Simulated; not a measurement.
# UHg2, revPBE: a self-consistent calculation at fixed positions

Program: an electronic-structure code (development build), plane waves with its own PAW datasets. The cell matches entry 2310959 of the Crystallography Open Database, at 1.048 times its volume per atom.

## Input

Lengths are in Å, energies in eV and positions fractional. Keys for the starting density, mixing and convergence are left out.

```yaml
crystal:
  lattice:
    - [5.067862, 0.0, 0.0]
    - [-2.533931, 4.3889, 0.0]
    - [0.0, 0.0, 3.280399]
  atoms:
    - { symbol: U, position: [0.0, 0.0, 0.0] }
    - { symbol: Hg, position: [0.3333, 0.6667, 0.5] }
    - { symbol: Hg, position: [0.6666, 0.3333, 0.5] }
kpoints:
  mp_grid: { grid: [4, 4, 6], shift: [0.0, 0.0, 0.5] }
magnetization:
  spin_polarized: false
scf:
  occupations: { method: fermi_dirac }
  lower_state_search: "off"
hamiltonian:
  pseudopotentials: { kind: paw }
  xc: revpbe
basis:
  ecutwfc: 420
```

## Result

- Free energy: -41750.8845 eV per cell, -13916.9615 eV per atom (its zero depends on the PAW datasets)
- Energy extrapolated to zero smearing: -41750.6964 eV per cell
- Valence electrons: 54
- k-points at the start of the run: 21
- Spin: not polarised

Electrons near each atom are the smooth valence density's integral over a sphere (radii in Å: U 1.40, Hg 1.40). The spheres may overlap, only waves up to 11 Å⁻¹ are summed, and the values aren't ionic charges.

| Atom | Electrons |
|---|---|
| U 1 | 10.84 |
| Hg 2 | 18.66 |
| Hg 3 | 18.66 |

Long-wave Fourier components of the smooth valence density, as the integral over the cell of the density times exp(-iG·r), in electrons:

| h k l | d, Å | Re | Im |
|---|---|---|---|
| 0 1 0 | 4.389 | -7.09 | 0.00 |
| 1 0 0 | 4.389 | -7.09 | -0.01 |
| 1 -1 0 | 4.389 | -7.09 | -0.01 |
| 0 0 1 | 3.280 | -20.7 | 0.00 |
| 0 1 1 | 2.628 | 15.2 | 0.00 |
| 0 1 -1 | 2.628 | 15.2 | 0.00 |
| 1 0 1 | 2.628 | 15.2 | 0.00 |
| 1 0 -1 | 2.628 | 15.2 | 0.00 |
| 1 -1 1 | 2.628 | 15.2 | 0.00 |
| 1 -1 -1 | 2.628 | 15.2 | 0.00 |
| 1 1 0 | 2.534 | 25.2 | 0.01 |
| 1 -2 0 | 2.534 | 25.2 | 0.01 |
| 2 -1 0 | 2.534 | 25.2 | 0.01 |
| 0 2 0 | 2.194 | -5.96 | 0.00 |

This state isn't known to be the ground state.
